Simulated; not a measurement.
# BaMg2Li2Sn2, r2SCAN: a self-consistent calculation at fixed positions

Program: an electronic-structure code (development build), plane waves with its own PAW datasets. The cell is a known structure type with other elements put in, then strained and with its atoms displaced. It was generated, and needn't be a real material.

## Input

Lengths are in Å, energies in eV and positions fractional. Keys for the starting density, mixing and convergence are left out.

```yaml
crystal:
  lattice:
    - [4.778093, -0.01074, -0.008513]
    - [-2.398348, 4.181832, 0.007579]
    - [-0.009901, -2.777049, 9.042573]
  atoms:
    - { symbol: Ba, position: [0.003318, 0.045863, 0.055369] }
    - { symbol: Mg, position: [0.871295, 0.699228, 0.575877] }
    - { symbol: Mg, position: [0.09987, 0.160246, 0.401696] }
    - { symbol: Li, position: [0.465468, 0.910701, 0.281903] }
    - { symbol: Li, position: [0.478953, 0.173944, 0.736222] }
    - { symbol: Sn, position: [0.779842, 0.484444, 0.242558] }
    - { symbol: Sn, position: [0.217062, 0.502966, 0.704645] }
kpoints:
  mp_grid: { grid: [5, 5, 2], shift: [0.5, 0.0, 0.0] }
magnetization:
  spin_polarized: false
scf:
  occupations: { method: methfessel_paxton, width: 0.1175 }
  lower_state_search: "off"
hamiltonian:
  pseudopotentials: { kind: paw }
  xc: r2scan
basis:
  ecutwfc: 500
```

## Result

- Free energy: -22306.6025 eV per cell, -3186.6575 eV per atom (its zero depends on the PAW datasets)
- Energy extrapolated to zero smearing: -22306.6023 eV per cell
- Valence electrons: 64
- k-points at the start of the run: 26
- Spin: not polarised

Electrons near each atom are the smooth valence density's integral over a sphere (radii in Å: Ba 1.40, Mg 1.40, Li 1.40, Sn 1.40). The spheres may overlap, only waves up to 11 Å⁻¹ are summed, and the values aren't ionic charges.

| Atom | Electrons |
|---|---|
| Ba 1 | 7.43 |
| Mg 2 | 8.91 |
| Mg 3 | 8.98 |
| Li 4 | 2.83 |
| Li 5 | 2.73 |
| Sn 6 | 12.51 |
| Sn 7 | 12.40 |

Long-wave Fourier components of the smooth valence density, as its integral over the cell times exp(-iG·r), in electrons:

| h k l | d, Å | Re | Im |
|---|---|---|---|
| 0 0 1 | 9.045 | -11.9 | -4.51 |
| 0 0 2 | 4.522 | -12.4 | -9.19 |
| 0 1 -1 | 4.127 | 11.6 | 2.99 |
| 1 -1 0 | 4.110 | 8.36 | -3.82 |
| 1 0 0 | 4.091 | 17.1 | 0.28 |
| 0 1 0 | 3.993 | -10.8 | -2.22 |
| 1 -1 1 | 3.969 | -14.8 | -0.42 |
| 1 0 -1 | 3.962 | -19.1 | 4.90 |
| 0 1 -2 | 3.554 | 7.64 | -6.85 |
| 1 -1 -1 | 3.550 | 6.21 | 3.83 |
| 1 0 1 | 3.530 | 7.40 | -0.82 |
| 0 1 1 | 3.312 | -1.41 | -7.43 |
| 1 0 -2 | 3.295 | 3.79 | 3.43 |
| 1 -1 2 | 3.293 | 9.67 | 2.29 |

This state isn't known to be the ground state.
